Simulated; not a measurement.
# Dy4I4Br4, r2SCAN: a self-consistent calculation at fixed positions

Program: an electronic-structure code (development build), plane waves with its own PAW datasets. The cell is a known structure type with other elements put in, then strained and with its atoms displaced. It was generated, and needn't be a real material.

## Input

Lengths are in Å, energies in eV and positions fractional. Keys for the starting density, mixing and convergence are left out.

```yaml
crystal:
  lattice:
    - [8.213386, -0.008381, -0.012741]
    - [-0.004745, 4.706256, 0.010238]
    - [-0.014912, 0.021164, 9.65543]
  atoms:
    - { symbol: Dy, position: [0.723218, 0.721492, 0.351024] }
    - { symbol: Dy, position: [0.772325, 0.262221, 0.889229] }
    - { symbol: Dy, position: [0.221827, 0.740825, 0.143689] }
    - { symbol: Dy, position: [0.271421, 0.244831, 0.630121] }
    - { symbol: I, position: [0.023246, 0.247644, 0.341765] }
    - { symbol: I, position: [0.449177, 0.742688, 0.835208] }
    - { symbol: I, position: [0.534398, 0.258926, 0.166098] }
    - { symbol: I, position: [0.972737, 0.757438, 0.671075] }
    - { symbol: Br, position: [0.630563, 0.248622, 0.580391] }
    - { symbol: Br, position: [0.849458, 0.757932, 0.05326] }
    - { symbol: Br, position: [0.172607, 0.267169, 0.949622] }
    - { symbol: Br, position: [0.357357, 0.739724, 0.430862] }
kpoints:
  mp_grid: { grid: [3, 4, 2], shift: [0.5, 0.5, 0.5] }
magnetization:
  spin_polarized: false
scf:
  occupations: { method: fermi_dirac, width: 0.0147 }
hamiltonian:
  pseudopotentials: { kind: paw }
  xc: r2scan
basis:
  ecutwfc: 500
```

## Result

- Free energy: -83758.2513 eV per cell, -6979.8543 eV per atom (its zero depends on the PAW datasets)
- Energy extrapolated to zero smearing: -83758.1831 eV per cell
- Valence electrons: 176
- k-points at the start of the run: 12
- Spin: not polarised

Electrons near each atom are the smooth valence density's integral over a sphere (radii in Å: Dy 1.40, I 1.40, Br 1.40). The spheres may overlap, only waves up to 11 Å⁻¹ are summed, and the values aren't ionic charges.

| Atom | Electrons |
|---|---|
| Dy 1 | 17.80 |
| Dy 2 | 17.81 |
| Dy 3 | 17.81 |
| Dy 4 | 17.79 |
| I 5 | 15.15 |
| I 6 | 15.16 |
| I 7 | 15.17 |
| I 8 | 15.14 |
| Br 9 | 6.15 |
| Br 10 | 6.21 |
| Br 11 | 6.18 |
| Br 12 | 6.18 |

Long-wave Fourier components of the smooth valence density, as its integral over the cell times exp(-iG·r), in electrons:

| h k l | d, Å | Re | Im |
|---|---|---|---|
| 0 0 1 | 9.655 | 2.65 | -3.19 |
| 1 0 0 | 8.213 | -0.59 | -1.94 |
| 1 0 -1 | 6.266 | -13.7 | 3.27 |
| 1 0 1 | 6.247 | -6.12 | 3.45 |
| 0 0 2 | 4.828 | -19.0 | 0.07 |
| 0 1 0 | 4.706 | -5.63 | -0.18 |
| 0 1 1 | 4.238 | 6.73 | 3.07 |
| 0 1 -1 | 4.223 | -9.20 | -2.79 |
| 1 0 -2 | 4.168 | 40.2 | 1.57 |
| 1 0 2 | 4.156 | -38.3 | 2.31 |
| 2 0 0 | 4.107 | -17.1 | 1.18 |
| 1 -1 0 | 4.087 | 0.08 | -3.63 |
| 1 1 0 | 4.080 | 4.20 | -1.34 |
| 2 0 -1 | 3.783 | 19.2 | -0.11 |

This state isn't known to be the ground state.
